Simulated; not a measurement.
# CH4, PBE: a self-consistent calculation at fixed positions

Program: an electronic-structure code (development build), plane waves with its own PAW datasets. The system is an isolated atom, molecule or cluster in a periodic box.

## Input

Lengths are in Å, energies in eV and positions fractional. Keys for the starting density, mixing and convergence are left out.

```yaml
crystal:
  lattice:
    - [12.634878, 0.0, 0.0]
    - [0.0, 12.494354, 0.0]
    - [0.0, 0.0, 12.405502]
  atoms:
    - { symbol: C, position: [0.49607798, 0.526477732, 0.471107152] }
    - { symbol: H, position: [0.477140314, 0.437065712, 0.4936856] }
    - { symbol: H, position: [0.432204728, 0.557308218, 0.440196108] }
    - { symbol: H, position: [0.567795272, 0.538206951, 0.441685406] }
    - { symbol: H, position: [0.498632611, 0.562934288, 0.559803892] }
kpoints:
  mp_grid: { grid: [1, 1, 1], shift: [0.0, 0.0, 0.0] }
magnetization:
  spin_polarized: false
scf:
  occupations: { method: fermi_dirac }
  lower_state_search: "off"
hamiltonian:
  pseudopotentials: { kind: paw }
  xc: pbe
basis:
  ecutwfc: 420
```

## Result

- Free energy: -314.8483 eV per cell, -62.9697 eV per atom (its zero depends on the PAW datasets)
- Energy extrapolated to zero smearing: -314.8483 eV per cell
- Valence electrons: 8
- k-points at the start of the run: 1
- Spin: not polarised

Electrons near each atom are the smooth valence density's integral over a sphere (radii in Å: C 1.06, H 0.66). The spheres may overlap, only waves up to 11 Å⁻¹ are summed, and the values aren't ionic charges.

| Atom | Electrons |
|---|---|
| C 1 | 4.66 |
| H 2 | 0.78 |
| H 3 | 1.03 |
| H 4 | 1.01 |
| H 5 | 0.77 |

Long-wave Fourier components of the smooth valence density, as its integral over the cell times exp(-iG·r), in electrons:

| h k l | d, Å | Re | Im |
|---|---|---|---|
| 1 0 0 | 12.635 | -7.61 | -0.24 |
| 0 1 0 | 12.494 | -7.49 | 1.21 |
| 0 0 1 | 12.405 | -7.51 | -1.09 |
| 1 1 0 | 8.884 | 7.14 | -0.93 |
| 1 -1 0 | 8.884 | 7.11 | 1.35 |
| 1 0 1 | 8.852 | 7.12 | 1.24 |
| 1 0 -1 | 8.852 | 7.18 | -0.78 |
| 0 1 1 | 8.803 | 7.19 | -0.07 |
| 0 1 -1 | 8.803 | 6.87 | -2.15 |
| 1 1 1 | 7.223 | -6.83 | -0.14 |
| 1 1 -1 | 7.223 | -6.58 | 1.82 |
| 1 -1 1 | 7.223 | -6.53 | -2.19 |
| 1 -1 -1 | 7.223 | -6.85 | -0.30 |
| 2 0 0 | 6.317 | 6.56 | 0.44 |

This state isn't known to be the ground state.
